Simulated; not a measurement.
# RbSi, a composed functional: a self-consistent calculation at fixed positions

Program: an electronic-structure code (development build), plane waves with its own PAW datasets. The cell is a known structure type with other elements put in, at an estimated volume. It was generated, and needn't be a real material.

## Input

Lengths are in Å, energies in eV and positions fractional. Keys for the starting density, mixing and convergence are left out.

```yaml
crystal:
  lattice:
    - [4.685396, 0.0, 0.0]
    - [0.0, 4.685396, 0.0]
    - [0.0, 0.0, 4.685396]
  atoms:
    - { symbol: Rb, position: [0.0, 0.0, 0.0] }
    - { symbol: Si, position: [0.5, 0.5, 0.5] }
kpoints:
  mp_grid: { grid: [4, 4, 4], shift: [0.5, 0.5, 0.5] }
magnetization:
  spin_polarized: false
scf:
  occupations: { method: methfessel_paxton, width: 0.0124 }
  lower_state_search: "off"
hamiltonian:
  pseudopotentials: { kind: paw }
  xc: { exchange: { pbe: 0.86, b88: 0.14 }, correlation: pbe }
basis:
  ecutwfc: 420
```

## Result

- Free energy: -3903.2652 eV per cell, -1951.6326 eV per atom (its zero depends on the PAW datasets)
- Energy extrapolated to zero smearing: -3903.2652 eV per cell
- Valence electrons: 13
- k-points at the start of the run: 4
- Spin: not polarised

Electrons near each atom are the smooth valence density's integral over a sphere (radii in Å: Rb 1.40, Si 1.40). The spheres may overlap, only waves up to 11 Å⁻¹ are summed, and the values aren't ionic charges.

| Atom | Electrons |
|---|---|
| Rb 1 | 7.44 |
| Si 2 | 2.62 |

Long-wave Fourier components of the smooth valence density, as its integral over the cell times exp(-iG·r), in electrons:

| h k l | d, Å | Re | Im |
|---|---|---|---|
| 0 0 1 | 4.685 | 3.86 | 0.00 |
| 0 1 0 | 4.685 | 3.86 | 0.00 |
| 1 0 0 | 4.685 | 3.86 | 0.00 |
| 0 1 1 | 3.313 | 5.90 | 0.00 |
| 0 1 -1 | 3.313 | 5.90 | 0.00 |
| 1 0 1 | 3.313 | 5.90 | 0.00 |
| 1 0 -1 | 3.313 | 5.90 | 0.00 |
| 1 1 0 | 3.313 | 5.90 | 0.00 |
| 1 -1 0 | 3.313 | 5.90 | 0.00 |
| 1 1 1 | 2.705 | 3.04 | 0.00 |
| 1 1 -1 | 2.705 | 3.04 | 0.00 |
| 1 -1 1 | 2.705 | 3.04 | 0.00 |
| 1 -1 -1 | 2.705 | 3.04 | 0.00 |
| 0 0 2 | 2.343 | 3.12 | 0.00 |

This state isn't known to be the ground state.
